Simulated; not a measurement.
# Cr2S2, PBE: a self-consistent calculation at fixed positions

Program: an electronic-structure code (development build), plane waves with its own PAW datasets. The cell is a known structure type with other elements put in, at an estimated volume. It was generated, and needn't be a real material.

## Input

Lengths are in Å, energies in eV and positions fractional. Keys for the starting density, mixing and convergence are left out.

```yaml
crystal:
  lattice:
    - [2.84856393, 2.84856393, 0.0]
    - [-2.84856393, 2.84856393, 0.0]
    - [0.0, 0.0, 5.69712786]
  atoms:
    - { symbol: Cr, position: [0.0, 0.0, 0.0], spin: 4.0 }
    - { symbol: Cr, position: [0.5, 0.5, 0.5], spin: 4.0 }
    - { symbol: S, position: [0.5, 0.0, 0.25] }
    - { symbol: S, position: [0.0, 0.5, 0.75] }
kpoints:
  mp_grid: { grid: [5, 5, 3], shift: [0.5, 0.5, 0.0] }
magnetization:
  spin_polarized: true
scf:
  occupations: { method: fermi_dirac }
hamiltonian:
  pseudopotentials: { kind: paw }
  xc: pbe
basis:
  ecutwfc: 420
```

## Result

- Free energy: -8560.7965 eV per cell, -2140.1991 eV per atom (its zero depends on the PAW datasets)
- Energy extrapolated to zero smearing: -8560.7438 eV per cell
- Valence electrons: 40
- k-points at the start of the run: 12
- Spin: collinear
- Total spin moment of the cell: about 8.0 μB

Electrons near each atom are the smooth valence density's integral over a sphere (radii in Å: Cr 1.40, S 1.32). The spheres may overlap, only waves up to 11 Å⁻¹ are summed, and the values aren't ionic charges. The spin moments are the program's own, from other spheres that don't overlap.

| Atom | Electrons | Spin moment, μB |
|---|---|---|
| Cr 1 | 13.01 | 3.44 |
| Cr 2 | 13.01 | 3.44 |
| S 3 | 5.39 | -0.10 |
| S 4 | 5.39 | -0.10 |

Long-wave Fourier components of the smooth valence density, as the integral over the cell of the density times exp(-iG·r), in electrons:

| h k l | d, Å | Re | Im |
|---|---|---|---|
| 0 1 1 | 3.289 | 19.7 | -6.14 |
| 0 1 -1 | 3.289 | 19.7 | 6.14 |
| 1 0 1 | 3.289 | 19.7 | 6.14 |
| 1 0 -1 | 3.289 | 19.7 | -6.14 |
| 1 1 0 | 2.849 | 13.4 | 0.00 |
| 0 0 2 | 2.849 | 13.4 | 0.00 |
| 1 -1 0 | 2.849 | 13.4 | 0.00 |
| 0 2 0 | 2.014 | 15.2 | 0.00 |
| 1 1 2 | 2.014 | 15.2 | 0.00 |
| 1 1 -2 | 2.014 | 15.2 | 0.00 |
| 1 -1 2 | 2.014 | 15.2 | 0.00 |
| 1 -1 -2 | 2.014 | 15.2 | 0.00 |
| 2 0 0 | 2.014 | 15.2 | 0.00 |
| 1 2 1 | 1.718 | 11.1 | 0.47 |

This state isn't known to be the ground state.
